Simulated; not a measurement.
# N2BaGa2, Hartree-Fock: a self-consistent calculation at fixed positions

Program: an electronic-structure code (development build), plane waves with its own PAW datasets. The cell is a known structure type with other elements put in, at an estimated volume. It was generated, and needn't be a real material.

## Input

Lengths are in Å, energies in eV and positions fractional. Keys for the starting density, mixing and convergence are left out.

```yaml
crystal:
  lattice:
    - [2.272794, 3.936592, 0.0]
    - [-2.272794, 3.936592, 0.0]
    - [0.0, 0.0, 4.917478]
  atoms:
    - { symbol: "N", position: [0.3333, 0.3334, 0.1232] }
    - { symbol: "N", position: [0.6667, 0.6666, 0.8768] }
    - { symbol: Ba, position: [0.0, 0.0, 0.0] }
    - { symbol: Ga, position: [0.3333, 0.3334, 0.468] }
    - { symbol: Ga, position: [0.6667, 0.6666, 0.532] }
kpoints:
  mp_grid: { grid: [3, 3, 3], shift: [0, 0, 0] }
magnetization:
  spin_polarized: false
scf:
  occupations: { method: fermi_dirac }
hamiltonian:
  pseudopotentials: { kind: paw }
  xc: hf
basis:
  ecutwfc: 420
```

## Result

The hybrid ran on the mesh above. Its free energy and density were then corrected to a 5×5×4 mesh, by adding the change that a PBE run showed between the two meshes.

- Free energy: -14118.2601 eV per cell, -2823.6520 eV per atom (its zero depends on the PAW datasets)
- Valence electrons: 46
- k-points at the start of the run: 10
- Spin: not polarised

Electrons near each atom are the smooth valence density's integral over a sphere (radii in Å: N 1.02, Ba 1.40, Ga 1.40). The spheres may overlap, only waves up to 11 Å⁻¹ are summed, and the values aren't ionic charges.

| Atom | Electrons |
|---|---|
| N 1 | 4.89 |
| N 2 | 4.89 |
| Ba 3 | 7.41 |
| Ga 4 | 12.69 |
| Ga 5 | 12.69 |

Long-wave Fourier components of the smooth valence density, as its integral over the cell times exp(-iG·r), in electrons:

| h k l | d, Å | Re | Im |
|---|---|---|---|
| 0 0 1 | 4.918 | -8.49 | 0.00 |
| 0 1 0 | 3.937 | -9.43 | 0.00 |
| 1 0 0 | 3.937 | -9.38 | 0.00 |
| 1 1 0 | 3.937 | -9.38 | 0.00 |
| 0 1 1 | 3.073 | 2.55 | 0.00 |
| 0 1 -1 | 3.073 | 17.8 | 0.00 |
| 1 0 1 | 3.073 | 2.42 | 0.00 |
| 1 0 -1 | 3.073 | 17.6 | 0.00 |
| 1 1 1 | 3.073 | 17.6 | 0.00 |
| 1 1 -1 | 3.073 | 2.42 | 0.00 |
| 0 0 2 | 2.459 | 16.9 | 0.00 |
| 1 -1 0 | 2.273 | 22.1 | 0.00 |
| 1 2 0 | 2.273 | 22.1 | 0.00 |
| 2 1 0 | 2.273 | 22.0 | 0.00 |

This state isn't known to be the ground state.
